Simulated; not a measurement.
# F12V2Hf2, PBE +U: a self-consistent calculation at fixed positions

Program: an electronic-structure code (development build), plane waves with its own PAW datasets. The cell matches entry 1532184 of the Crystallography Open Database, at 1.046 times its volume per atom.

## Input

Lengths are in Å, energies in eV and positions fractional. Keys for the starting density, mixing and convergence are left out.

```yaml
crystal:
  lattice:
    - [0.0, 4.08175548, 4.08175548]
    - [4.08175548, 0.0, 4.08175548]
    - [8.16351096, 8.16351096, 0.0]
  atoms:
    - { symbol: F, position: [0.24491, 0.24491, 0.377545], spin: 0.0 }
    - { symbol: F, position: [0.24491, 0.24491, 0.877545], spin: 0.0 }
    - { symbol: F, position: [0.75509, 0.75509, 0.122455], spin: 0.0 }
    - { symbol: F, position: [0.75509, 0.75509, 0.622455], spin: 0.0 }
    - { symbol: F, position: [0.75509, 0.24491, 0.122455], spin: 0.0 }
    - { symbol: F, position: [0.75509, 0.24491, 0.622455], spin: 0.0 }
    - { symbol: F, position: [0.24491, 0.75509, 0.377545], spin: 0.0 }
    - { symbol: F, position: [0.24491, 0.75509, 0.877545], spin: 0.0 }
    - { symbol: F, position: [0.24491, 0.75509, 0.122455], spin: 0.0 }
    - { symbol: F, position: [0.24491, 0.75509, 0.622455], spin: 0.0 }
    - { symbol: F, position: [0.75509, 0.24491, 0.377545], spin: 0.0 }
    - { symbol: F, position: [0.75509, 0.24491, 0.877545], spin: 0.0 }
    - { symbol: V, position: [0.5, 0.5, 0.25], spin: 2.0 }
    - { symbol: V, position: [0.5, 0.5, 0.75], spin: -2.0 }
    - { symbol: Hf, position: [0.0, 0.0, 0.0], spin: 0.0 }
    - { symbol: Hf, position: [0.0, 0.0, 0.5], spin: 0.0 }
kpoints:
  mp_grid: { grid: [4, 4, 2], shift: [0.0, 0.0, 0.5] }
magnetization:
  spin_polarized: true
scf:
  occupations: { method: fermi_dirac }
hamiltonian:
  pseudopotentials: { kind: paw }
  xc: pbe
  hubbard:
    projectors: all-electron-ortho-atomic
    sites: [{ species: V, l: d, u_eff: 1.46 }]
basis:
  ecutwfc: 420
```

## Result

- Free energy: -46986.7137 eV per cell, -2936.6696 eV per atom (its zero depends on the PAW datasets)
- Energy extrapolated to zero smearing: -46986.7137 eV per cell
- Valence electrons: 162
- k-points at the start of the run: 5
- Spin: collinear
- Total spin moment of the cell: about 0.0 μB

Electrons near each atom are the smooth valence density's integral over a sphere (radii in Å: F 0.96, V 1.40, Hf 1.40). The spheres may overlap, only waves up to 11 Å⁻¹ are summed, and the values aren't ionic charges. The spin moments are the program's own, from other spheres that don't overlap.

| Atom | Electrons | Spin moment, μB |
|---|---|---|
| F 1 | 6.76 | 0.01 |
| F 2 | 6.76 | -0.01 |
| F 3 | 6.76 | 0.01 |
| F 4 | 6.76 | -0.01 |
| F 5 | 6.76 | 0.01 |
| F 6 | 6.76 | -0.01 |
| F 7 | 6.76 | 0.01 |
| F 8 | 6.76 | -0.01 |
| F 9 | 6.76 | 0.01 |
| F 10 | 6.76 | -0.01 |
| F 11 | 6.76 | 0.01 |
| F 12 | 6.76 | -0.01 |
| V 13 | 12.15 | 2.25 |
| V 14 | 12.15 | -2.25 |
| Hf 15 | 24.51 | 0.00 |
| Hf 16 | 24.51 | 0.00 |

Long-wave Fourier components of the smooth valence density, as its integral over the cell times exp(-iG·r), in electrons:

| h k l | d, Å | Re | Im |
|---|---|---|---|
| 0 0 2 | 4.713 | 24.1 | 0.00 |
| 0 1 0 | 4.713 | 24.1 | 0.00 |
| 1 0 0 | 4.713 | 24.1 | 0.00 |
| 1 1 2 | 4.713 | 24.1 | 0.00 |
| 0 1 2 | 4.082 | 84.8 | 0.00 |
| 1 0 2 | 4.082 | 84.8 | 0.00 |
| 1 1 0 | 4.082 | 84.8 | 0.00 |
| 0 1 -2 | 2.886 | 28.6 | 0.00 |
| 1 0 -2 | 2.886 | 28.6 | 0.00 |
| 1 1 4 | 2.886 | 28.6 | 0.00 |
| 1 -1 0 | 2.886 | 28.6 | 0.00 |
| 1 2 2 | 2.886 | 28.6 | 0.00 |
| 2 1 2 | 2.886 | 28.6 | 0.00 |
| 0 1 4 | 2.461 | 15.0 | 0.00 |

This state isn't known to be the ground state.
